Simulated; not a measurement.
# TeCu2Zr2O6, r2SCAN: a self-consistent calculation at fixed positions

Program: an electronic-structure code (development build), plane waves with its own PAW datasets. The cell is a known structure type with other elements put in, at an estimated volume. It was generated, and needn't be a real material.

## Input

Lengths are in Å, energies in eV and positions fractional. Keys for the starting density, mixing and convergence are left out.

```yaml
crystal:
  lattice:
    - [2.78472983, 4.23382946, 0.0]
    - [2.78472983, -4.23382946, 0.0]
    - [2.33339614, 0.0, -5.30556394]
  atoms:
    - { symbol: Te, position: [0.0, 0.0, 0.0] }
    - { symbol: Cu, position: [0.66475, 0.33525, 0.0] }
    - { symbol: Cu, position: [0.33525, 0.66475, 0.0] }
    - { symbol: Zr, position: [0.18392, 0.81608, 0.5] }
    - { symbol: Zr, position: [0.81608, 0.18392, 0.5] }
    - { symbol: O, position: [0.3568, 0.0304, 0.7879] }
    - { symbol: O, position: [0.9696, 0.6432, 0.2121] }
    - { symbol: O, position: [0.6432, 0.9696, 0.2121] }
    - { symbol: O, position: [0.0304, 0.3568, 0.7879] }
    - { symbol: O, position: [0.7574, 0.7574, 0.836] }
    - { symbol: O, position: [0.2426, 0.2426, 0.164] }
kpoints:
  mp_grid: { grid: [4, 4, 4], shift: [0.5, 0.5, 0.0] }
magnetization:
  spin_polarized: false
scf:
  occupations: { method: fermi_dirac }
  lower_state_search: "off"
hamiltonian:
  pseudopotentials: { kind: paw }
  xc: r2scan
basis:
  ecutwfc: 500
```

## Result

- Free energy: -32054.8493 eV per cell, -2914.0772 eV per atom (its zero depends on the PAW datasets)
- Energy extrapolated to zero smearing: -32054.7572 eV per cell
- Valence electrons: 114
- k-points at the start of the run: 22
- Spin: not polarised

Electrons near each atom are the smooth valence density's integral over a sphere (radii in Å: Te 1.40, Cu 1.40, Zr 1.40, O 0.95). The spheres may overlap, only waves up to 11 Å⁻¹ are summed, and the values aren't ionic charges.

| Atom | Electrons |
|---|---|
| Te 1 | 15.76 |
| Cu 2 | 19.43 |
| Cu 3 | 19.43 |
| Zr 4 | 10.21 |
| Zr 5 | 10.21 |
| O 6 | 5.89 |
| O 7 | 5.89 |
| O 8 | 5.89 |
| O 9 | 5.89 |
| O 10 | 5.85 |
| O 11 | 5.85 |

Long-wave Fourier components of the smooth valence density, as its integral over the cell times exp(-iG·r), in electrons:

| h k l | d, Å | Re | Im |
|---|---|---|---|
| 0 0 1 | 5.306 | 39.6 | 0.00 |
| 0 1 0 | 4.368 | 5.77 | 0.00 |
| 1 0 0 | 4.368 | 5.77 | 0.00 |
| 1 -1 0 | 4.234 | -14.3 | 0.00 |
| 0 1 1 | 4.146 | -9.62 | 0.00 |
| 1 0 1 | 4.146 | -9.62 | 0.00 |
| 1 -1 1 | 3.309 | 6.96 | 0.00 |
| 1 -1 -1 | 3.309 | 6.96 | 0.00 |
| 0 1 -1 | 2.915 | -10.4 | 0.00 |
| 1 0 -1 | 2.915 | -10.4 | 0.00 |
| 1 1 1 | 2.775 | 28.8 | 0.00 |
| 0 1 2 | 2.722 | -8.05 | 0.00 |
| 1 0 2 | 2.722 | -8.05 | 0.00 |
| 0 0 2 | 2.653 | 27.8 | 0.00 |

This state isn't known to be the ground state.
